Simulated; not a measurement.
# F6Br2, BLYP: a self-consistent calculation at fixed positions

Program: an electronic-structure code (development build), plane waves with its own PAW datasets. The cell is strained, with displaced atoms. It was generated, and needn't be a real material.

## Input

Lengths are in Å, energies in eV and positions fractional. Keys for the starting density, mixing and convergence are left out.

```yaml
crystal:
  lattice:
    - [2.569826, 3.679621, 0.04058]
    - [2.600167, -3.701697, -0.188254]
    - [0.184043, -0.207501, -6.389461]
  atoms:
    - { symbol: F, position: [0.118752, 0.929377, 0.039276] }
    - { symbol: F, position: [0.903235, 0.110359, 0.532703] }
    - { symbol: F, position: [0.556283, 0.43504, 0.786694] }
    - { symbol: F, position: [0.409484, 0.548692, 0.291166] }
    - { symbol: F, position: [0.23768, 0.771423, 0.682705] }
    - { symbol: F, position: [0.744585, 0.250025, 0.192338] }
    - { symbol: Br, position: [0.358133, 0.67062, 0.914295] }
    - { symbol: Br, position: [0.642088, 0.321742, 0.443985] }
kpoints:
  mp_grid: { grid: [4, 4, 3], shift: [0.0, 0.5, 0.5] }
magnetization:
  spin_polarized: false
scf:
  occupations: { method: gaussian, width: 0.0485 }
  lower_state_search: "off"
hamiltonian:
  pseudopotentials: { kind: paw }
  xc: blyp
basis:
  ecutwfc: 420
```

## Result

- Free energy: -10443.3714 eV per cell, -1305.4214 eV per atom (its zero depends on the PAW datasets)
- Energy extrapolated to zero smearing: -10443.3714 eV per cell
- Valence electrons: 56
- k-points at the start of the run: 24
- Spin: not polarised

Electrons near each atom are the smooth valence density's integral over a sphere (radii in Å: F 0.96, Br 1.40). The spheres may overlap, only waves up to 11 Å⁻¹ are summed, and the values aren't ionic charges.

| Atom | Electrons |
|---|---|
| F 1 | 6.59 |
| F 2 | 6.69 |
| F 3 | 6.69 |
| F 4 | 6.67 |
| F 5 | 6.77 |
| F 6 | 6.67 |
| Br 7 | 6.92 |
| Br 8 | 6.78 |

Long-wave Fourier components of the smooth valence density, as its integral over the cell times exp(-iG·r), in electrons:

| h k l | d, Å | Re | Im |
|---|---|---|---|
| 0 0 1 | 6.372 | -0.98 | 0.42 |
| 0 1 0 | 4.240 | -3.98 | -2.02 |
| 1 0 0 | 4.218 | -6.01 | -1.84 |
| 1 -1 0 | 3.685 | -2.49 | -0.74 |
| 0 1 1 | 3.674 | -7.28 | 6.38 |
| 1 0 1 | 3.534 | 5.56 | -6.41 |
| 1 0 -1 | 3.500 | -6.64 | -5.57 |
| 0 1 -1 | 3.402 | 8.17 | 5.40 |
| 1 -1 -1 | 3.281 | -3.11 | -7.47 |
| 0 0 2 | 3.186 | -3.91 | -3.06 |
| 1 -1 1 | 3.106 | 5.20 | -6.75 |
| 0 1 2 | 2.655 | 14.1 | -10.7 |
| 1 1 0 | 2.582 | 32.1 | -0.38 |
| 1 0 2 | 2.555 | 13.0 | -8.96 |

This state isn't known to be the ground state.
